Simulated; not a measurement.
# Th4Zn2, a composed functional: a self-consistent calculation at fixed positions

Program: an electronic-structure code (development build), plane waves with its own PAW datasets. The cell is strained, with displaced atoms. It was generated, and needn't be a real material.

## Input

Lengths are in Å, energies in eV and positions fractional. Keys for the starting density, mixing and convergence are left out.

```yaml
crystal:
  lattice:
    - [-0.168358, -0.11113, 5.750035]
    - [3.784484, -3.920038, 2.83646]
    - [3.978875, 3.946071, -3.063325]
  atoms:
    - { symbol: Th, position: [0.656993, 0.49356, 0.829585] }
    - { symbol: Th, position: [0.174868, 0.180807, 0.476725] }
    - { symbol: Th, position: [0.345793, 0.509298, 0.172421] }
    - { symbol: Th, position: [0.852241, 0.853372, 0.512906] }
    - { symbol: Zn, position: [0.266571, 0.974756, 0.008775] }
    - { symbol: Zn, position: [0.698065, 0.001844, 0.951414] }
kpoints:
  mp_grid: { grid: [3, 2, 2], shift: [0, 0, 0] }
magnetization:
  spin_polarized: false
scf:
  occupations: { method: fermi_dirac, width: 0.0426 }
hamiltonian:
  pseudopotentials: { kind: paw }
  xc:
    exchange: pbe
    correlation: pbe
    exx: { coeff: 0.444, omega: 0.243 }
basis:
  ecutwfc: 420
```

## Result

The hybrid ran on the mesh above. Its free energy and density were then corrected to a 4×4×4 mesh, by adding the change that a PBE run showed between the two meshes.

- Free energy: -59589.8070 eV per cell, -9931.6345 eV per atom (its zero depends on the PAW datasets)
- Valence electrons: 72
- k-points at the start of the run: 8
- Spin: not polarised

Electrons near each atom are the smooth valence density's integral over a sphere (radii in Å: Th 1.40, Zn 1.40). The spheres may overlap, only waves up to 11 Å⁻¹ are summed, and the values aren't ionic charges.

| Atom | Electrons |
|---|---|
| Th 1 | 8.47 |
| Th 2 | 8.47 |
| Th 3 | 8.43 |
| Th 4 | 8.45 |
| Zn 5 | 11.36 |
| Zn 6 | 11.33 |

Long-wave Fourier components of the smooth valence density, as the integral over the cell of the density times exp(-iG·r), in electrons:

| h k l | d, Å | Re | Im |
|---|---|---|---|
| 0 0 1 | 5.495 | 12.2 | 2.07 |
| 0 1 0 | 5.468 | 13.2 | 0.80 |
| 1 0 -1 | 4.747 | -0.17 | 0.73 |
| 1 1 -1 | 4.699 | 2.77 | -1.68 |
| 1 0 0 | 4.530 | -4.80 | -1.05 |
| 1 1 0 | 4.490 | -0.48 | 0.57 |
| 0 1 1 | 3.877 | 6.84 | 4.42 |
| 0 1 -1 | 3.875 | 7.85 | -0.25 |
| 1 0 -2 | 3.068 | 12.6 | -0.69 |
| 1 1 -2 | 3.054 | -8.40 | 1.01 |
| 1 -1 -1 | 3.010 | -13.1 | 0.23 |
| 1 2 -1 | 2.974 | 11.7 | -2.05 |
| 1 -1 0 | 2.952 | 5.68 | -0.03 |
| 1 2 0 | 2.919 | -11.7 | 1.94 |

This state isn't known to be the ground state.
